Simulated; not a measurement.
# Sn2PtLi, RPBE: a self-consistent calculation at fixed positions

Program: an electronic-structure code (development build), plane waves with its own PAW datasets. The cell is a known structure type with other elements put in, then strained and with its atoms displaced. It was generated, and needn't be a real material.

## Input

Lengths are in Å, energies in eV and positions fractional. Keys for the starting density, mixing and convergence are left out.

```yaml
crystal:
  lattice:
    - [0.003117, 3.482929, 3.470517]
    - [3.482105, 0.001406, 3.472228]
    - [3.475284, 3.47782, 0.008227]
  atoms:
    - { symbol: Sn, position: [0.254321, 0.270768, 0.240523] }
    - { symbol: Sn, position: [0.779451, 0.698089, 0.755071] }
    - { symbol: Pt, position: [0.535364, 0.454654, 0.542712] }
    - { symbol: Li, position: [0.948421, 0.987343, 0.050175] }
kpoints:
  mp_grid: { grid: [5, 5, 5], shift: [0.0, 0.0, 0.0] }
magnetization:
  spin_polarized: false
scf:
  occupations: { method: fermi_dirac }
  lower_state_search: "off"
hamiltonian:
  pseudopotentials: { kind: paw }
  xc: rpbe
basis:
  ecutwfc: 420
```

## Result

- Free energy: -24809.0038 eV per cell, -6202.2509 eV per atom (its zero depends on the PAW datasets)
- Energy extrapolated to zero smearing: -24808.9750 eV per cell
- Valence electrons: 49
- k-points at the start of the run: 63
- Spin: not polarised

Electrons near each atom are the smooth valence density's integral over a sphere (radii in Å: Sn 1.40, Pt 1.40, Li 1.40). The spheres may overlap, only waves up to 11 Å⁻¹ are summed, and the values aren't ionic charges.

| Atom | Electrons |
|---|---|
| Sn 1 | 12.18 |
| Sn 2 | 12.17 |
| Pt 3 | 16.84 |
| Li 4 | 2.65 |

Long-wave Fourier components of the smooth valence density, as its integral over the cell times exp(-iG·r), in electrons:

| h k l | d, Å | Re | Im |
|---|---|---|---|
| 1 1 1 | 4.017 | -9.04 | 2.97 |
| 0 1 0 | 4.015 | -15.3 | -4.07 |
| 1 0 0 | 4.012 | -9.60 | 3.51 |
| 0 0 1 | 4.004 | -10.1 | 2.92 |
| 1 0 1 | 3.480 | -5.25 | -4.09 |
| 0 1 1 | 3.477 | -3.65 | -2.28 |
| 1 1 0 | 3.467 | -3.99 | 1.71 |
| 1 -1 0 | 2.461 | 21.6 | -6.41 |
| 1 2 1 | 2.459 | 22.8 | 2.25 |
| 2 1 1 | 2.458 | 22.7 | -4.31 |
| 1 1 2 | 2.458 | 22.6 | -4.12 |
| 0 1 -1 | 2.454 | 21.6 | 6.27 |
| 1 0 -1 | 2.452 | 23.2 | -0.19 |
| 2 0 1 | 2.099 | -5.94 | 5.45 |

This state isn't known to be the ground state.
